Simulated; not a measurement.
# F6Hg2KCr, r2SCAN: a self-consistent calculation at fixed positions

Program: an electronic-structure code (development build), plane waves with its own PAW datasets. The cell is a known structure type with other elements put in, at an estimated volume. It was generated, and needn't be a real material.

## Input

Lengths are in Å, energies in eV and positions fractional. Keys for the starting density, mixing and convergence are left out.

```yaml
crystal:
  lattice:
    - [0.0, 4.145501, 4.145501]
    - [4.145501, 0.0, 4.145501]
    - [4.145501, 4.145501, 0.0]
  atoms:
    - { symbol: F, position: [0.78, 0.22, 0.22] }
    - { symbol: F, position: [0.22, 0.78, 0.22] }
    - { symbol: F, position: [0.22, 0.78, 0.78] }
    - { symbol: F, position: [0.78, 0.22, 0.78] }
    - { symbol: F, position: [0.22, 0.22, 0.78] }
    - { symbol: F, position: [0.78, 0.78, 0.22] }
    - { symbol: Hg, position: [0.25, 0.25, 0.25] }
    - { symbol: Hg, position: [0.75, 0.75, 0.75] }
    - { symbol: K, position: [0.5, 0.5, 0.5] }
    - { symbol: Cr, position: [0.0, 0.0, 0.0] }
kpoints:
  mp_grid: { grid: [4, 4, 4], shift: [0.0, 0.0, 0.0] }
magnetization:
  spin_polarized: false
scf:
  occupations: { method: methfessel_paxton, width: 0.0767 }
  lower_state_search: "off"
hamiltonian:
  pseudopotentials: { kind: paw }
  xc: r2scan
basis:
  ecutwfc: 500
```

## Result

- Free energy: -37441.5829 eV per cell, -3744.1583 eV per atom (its zero depends on the PAW datasets)
- Energy extrapolated to zero smearing: -37441.5814 eV per cell
- Valence electrons: 105
- k-points at the start of the run: 8
- Spin: not polarised

Electrons near each atom are the smooth valence density's integral over a sphere (radii in Å: F 0.96, Hg 1.40, K 1.40, Cr 1.40). The spheres may overlap, only waves up to 11 Å⁻¹ are summed, and the values aren't ionic charges.

| Atom | Electrons |
|---|---|
| F 1 | 6.74 |
| F 2 | 6.74 |
| F 3 | 6.74 |
| F 4 | 6.74 |
| F 5 | 6.74 |
| F 6 | 6.74 |
| Hg 7 | 18.43 |
| Hg 8 | 18.43 |
| K 9 | 8.09 |
| Cr 10 | 15.33 |

Long-wave Fourier components of the smooth valence density, as its integral over the cell times exp(-iG·r), in electrons:

| h k l | d, Å | Re | Im |
|---|---|---|---|
| 0 0 1 | 4.787 | 11.7 | 0.00 |
| 0 1 0 | 4.787 | 11.7 | 0.00 |
| 1 0 0 | 4.787 | 11.7 | 0.00 |
| 1 1 1 | 4.787 | 11.7 | 0.00 |
| 0 1 1 | 4.146 | -0.37 | 0.00 |
| 1 0 1 | 4.146 | -0.37 | 0.00 |
| 1 1 0 | 4.146 | -0.37 | 0.00 |
| 0 1 -1 | 2.931 | 29.3 | 0.00 |
| 1 0 -1 | 2.931 | 29.3 | 0.00 |
| 1 1 2 | 2.931 | 29.3 | 0.00 |
| 1 2 1 | 2.931 | 29.3 | 0.00 |
| 1 -1 0 | 2.931 | 29.3 | 0.00 |
| 2 1 1 | 2.931 | 29.3 | 0.00 |
| 0 1 2 | 2.500 | 2.28 | 0.00 |

This state isn't known to be the ground state.
